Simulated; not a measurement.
# Cl6Ti2, r2SCAN: a self-consistent calculation at fixed positions

Program: an electronic-structure code (development build), plane waves with its own PAW datasets. The cell matches entry 1536704 of the Crystallography Open Database, at 0.996 times its volume per atom.

## Input

Lengths are in Å, energies in eV and positions fractional. Keys for the starting density, mixing and convergence are left out.

```yaml
crystal:
  lattice:
    - [3.056592, 5.294172, 0.0]
    - [-3.056592, 5.294172, 0.0]
    - [0.0, -3.529448, 5.825882]
  atoms:
    - { symbol: Cl, position: [0.4123, 0.7457, 0.237] }
    - { symbol: Cl, position: [0.079, 0.4123, 0.237] }
    - { symbol: Cl, position: [0.7457, 0.079, 0.237] }
    - { symbol: Cl, position: [0.5877, 0.2543, 0.763] }
    - { symbol: Cl, position: [0.921, 0.5877, 0.763] }
    - { symbol: Cl, position: [0.2543, 0.921, 0.763] }
    - { symbol: Ti, position: [0.3333, 0.3333, 0.9999] }
    - { symbol: Ti, position: [0.6667, 0.6667, 0.0001] }
kpoints:
  mp_grid: { grid: [4, 4, 3], shift: [0.0, 0.0, 0.5] }
magnetization:
  spin_polarized: false
scf:
  occupations: { method: fermi_dirac }
  lower_state_search: "off"
hamiltonian:
  pseudopotentials: { kind: paw }
  xc: r2scan
basis:
  ecutwfc: 500
```

## Result

- Free energy: -11524.5319 eV per cell, -1440.5665 eV per atom (its zero depends on the PAW datasets)
- Energy extrapolated to zero smearing: -11524.3636 eV per cell
- Valence electrons: 66
- k-points at the start of the run: 26
- Spin: not polarised

Electrons near each atom are the smooth valence density's integral over a sphere (radii in Å: Cl 1.28, Ti 1.40). The spheres may overlap, only waves up to 11 Å⁻¹ are summed, and the values aren't ionic charges.

| Atom | Electrons |
|---|---|
| Cl 1 | 6.24 |
| Cl 2 | 6.24 |
| Cl 3 | 6.24 |
| Cl 4 | 6.24 |
| Cl 5 | 6.24 |
| Cl 6 | 6.24 |
| Ti 7 | 10.74 |
| Ti 8 | 10.74 |

Long-wave Fourier components of the smooth valence density, as its integral over the cell times exp(-iG·r), in electrons:

| h k l | d, Å | Re | Im |
|---|---|---|---|
| 0 0 1 | 5.826 | 22.9 | 0.00 |
| 1 0 0 | 5.067 | -9.53 | 0.00 |
| 0 1 0 | 5.067 | -9.53 | 0.00 |
| 1 1 -1 | 5.067 | -9.53 | 0.00 |
| 1 0 -1 | 4.528 | -9.10 | 0.00 |
| 0 1 -1 | 4.528 | -9.10 | 0.00 |
| 1 1 0 | 4.528 | -9.10 | 0.00 |
| 0 1 1 | 3.370 | -7.69 | 0.00 |
| 1 0 1 | 3.370 | -7.69 | 0.00 |
| 1 1 -2 | 3.370 | -7.69 | 0.00 |
| 1 -1 0 | 3.057 | 3.80 | 0.00 |
| 2 1 -1 | 3.057 | 3.80 | 0.00 |
| 1 2 -1 | 3.057 | 3.80 | 0.00 |
| 0 1 -2 | 2.917 | -6.95 | 0.00 |

This state isn't known to be the ground state.
